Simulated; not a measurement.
# Y2As2O8, PBE with spin-orbit coupling: a self-consistent calculation at fixed positions

Program: an electronic-structure code (development build), plane waves with its own PAW datasets. The cell matches entry 1010919 of the Crystallography Open Database, at 1.016 times its volume per atom.

## Input

Lengths are in Å, energies in eV and positions fractional. Keys for the starting density, mixing and convergence are left out.

```yaml
crystal:
  lattice:
    - [-3.462778, 3.462778, 3.150675]
    - [3.462778, -3.462778, 3.150675]
    - [3.462778, 3.462778, -3.150675]
  atoms:
    - { symbol: "Y", position: [0.0, 0.0, 0.0] }
    - { symbol: "Y", position: [0.75, 0.25, 0.5] }
    - { symbol: As, position: [0.5, 0.5, 0.0] }
    - { symbol: As, position: [0.25, 0.75, 0.5] }
    - { symbol: O, position: [0.477, 0.301, 0.176] }
    - { symbol: O, position: [0.051, 0.375, 0.324] }
    - { symbol: O, position: [0.125, 0.301, 0.824] }
    - { symbol: O, position: [0.051, 0.727, 0.676] }
    - { symbol: O, position: [0.273, 0.949, 0.324] }
    - { symbol: O, position: [0.699, 0.523, 0.824] }
    - { symbol: O, position: [0.625, 0.949, 0.676] }
    - { symbol: O, position: [0.699, 0.875, 0.176] }
kpoints:
  mp_grid: { grid: [4, 4, 4], shift: [0.0, 0.0, 0.0] }
magnetization:
  noncollinear: true
  spin_orbit: true
scf:
  occupations: { method: gaussian, width: 0.0253 }
hamiltonian:
  pseudopotentials: { kind: paw_fr }
  xc: pbe
basis:
  ecutwfc: 420
```

## Result

- Free energy: -21958.0431 eV per cell, -1829.8369 eV per atom (its zero depends on the PAW datasets)
- Energy extrapolated to zero smearing: -21958.0431 eV per cell
- Valence electrons: 100
- k-points at the start of the run: 13
- Spin: spinor wavefunctions, with every site's spin moment under 0.01 μB

Electrons near each atom are the smooth valence density's integral over a sphere (radii in Å: Y 1.40, As 1.40, O 0.95). The spheres may overlap, only waves up to 11 Å⁻¹ are summed, and the values aren't ionic charges.

| Atom | Electrons |
|---|---|
| Y 1 | 9.18 |
| Y 2 | 9.18 |
| As 3 | 16.04 |
| As 4 | 16.04 |
| O 5 | 5.79 |
| O 6 | 5.79 |
| O 7 | 5.79 |
| O 8 | 5.79 |
| O 9 | 5.79 |
| O 10 | 5.79 |
| O 11 | 5.79 |
| O 12 | 5.79 |

Long-wave Fourier components of the smooth valence density, as its integral over the cell times exp(-iG·r), in electrons:

| h k l | d, Å | Re | Im |
|---|---|---|---|
| 0 1 0 | 4.661 | -3.68 | 3.68 |
| 0 1 -1 | 4.661 | -3.68 | -3.68 |
| 1 0 0 | 4.661 | -3.68 | -3.68 |
| 1 0 -1 | 4.661 | -3.68 | 3.68 |
| 1 -1 1 | 3.463 | 41.2 | 0.00 |
| 1 -1 -1 | 3.463 | 41.2 | 0.00 |
| 0 1 1 | 2.780 | -12.5 | -12.5 |
| 0 1 -2 | 2.780 | -12.5 | 12.5 |
| 1 0 1 | 2.780 | -12.5 | 12.5 |
| 1 0 -2 | 2.780 | -12.5 | -12.5 |
| 1 -2 0 | 2.780 | -12.5 | 12.5 |
| 1 -2 1 | 2.780 | -12.5 | -12.5 |
| 2 -1 0 | 2.780 | -12.5 | 12.5 |
| 2 -1 -1 | 2.780 | -12.5 | -12.5 |

This state isn't known to be the ground state.
